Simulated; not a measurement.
# Ba2Zn2P2F2, r2SCAN with spin-orbit coupling: a self-consistent calculation at fixed positions

Program: an electronic-structure code (development build), plane waves with its own PAW datasets. The cell is strained, with displaced atoms. It was generated, and needn't be a real material.

## Input

Lengths are in Å, energies in eV and positions fractional. Keys for the starting density, mixing and convergence are left out.

```yaml
crystal:
  lattice:
    - [4.146921, -0.057199, -0.019412]
    - [-0.057199, 4.222699, -0.048851]
    - [-0.04417, -0.111156, 9.629095]
  atoms:
    - { symbol: Ba, position: [0.251359, 0.228112, 0.317589] }
    - { symbol: Ba, position: [0.730691, 0.759277, 0.661024] }
    - { symbol: Zn, position: [0.224192, 0.737511, 0.015199] }
    - { symbol: Zn, position: [0.702086, 0.260616, 0.996384] }
    - { symbol: P, position: [0.751871, 0.757889, 0.165255] }
    - { symbol: P, position: [0.22316, 0.198673, 0.855516] }
    - { symbol: F, position: [0.261113, 0.722395, 0.492955] }
    - { symbol: F, position: [0.767273, 0.26197, 0.524357] }
kpoints:
  mp_grid: { grid: [4, 4, 2], shift: [0.0, 0.5, 0.5] }
magnetization:
  noncollinear: true
  spin_orbit: true
scf:
  occupations: { method: fermi_dirac, width: 0.0243 }
hamiltonian:
  pseudopotentials: { kind: paw_fr }
  xc: r2scan
basis:
  ecutwfc: 500
```

## Result

- Free energy: -21696.7859 eV per cell, -2712.0982 eV per atom (its zero depends on the PAW datasets)
- Energy extrapolated to zero smearing: -21696.7859 eV per cell
- Valence electrons: 68
- k-points at the start of the run: 16
- Spin: spinor wavefunctions, with every site's spin moment under 0.01 μB

Electrons near each atom are the smooth valence density's integral over a sphere (radii in Å: Ba 1.40, Zn 1.40, P 1.39, F 0.96). The spheres may overlap, only waves up to 11 Å⁻¹ are summed, and the values aren't ionic charges.

| Atom | Electrons |
|---|---|
| Ba 1 | 7.35 |
| Ba 2 | 7.38 |
| Zn 3 | 11.24 |
| Zn 4 | 11.22 |
| P 5 | 4.54 |
| P 6 | 4.52 |
| F 7 | 6.73 |
| F 8 | 6.74 |

Long-wave Fourier components of the smooth valence density, as its integral over the cell times exp(-iG·r), in electrons:

| h k l | d, Å | Re | Im |
|---|---|---|---|
| 0 0 1 | 9.627 | 6.10 | -0.97 |
| 0 0 2 | 4.813 | 23.4 | -3.47 |
| 0 1 0 | 4.221 | -0.75 | 0.14 |
| 1 0 0 | 4.146 | -1.22 | -0.30 |
| 0 1 -1 | 3.899 | 2.22 | -1.14 |
| 0 1 1 | 3.833 | -1.43 | -0.61 |
| 1 0 -1 | 3.821 | 5.46 | -0.82 |
| 1 0 1 | 3.794 | -7.16 | -1.24 |
| 0 1 -2 | 3.211 | -13.2 | -0.59 |
| 0 0 3 | 3.209 | 9.69 | 2.27 |
| 1 0 -2 | 3.156 | -11.0 | -0.17 |
| 0 1 2 | 3.137 | 6.21 | 1.14 |
| 1 0 2 | 3.126 | 9.08 | -0.01 |
| 1 -1 0 | 2.999 | -16.8 | -2.34 |

This state isn't known to be the ground state.
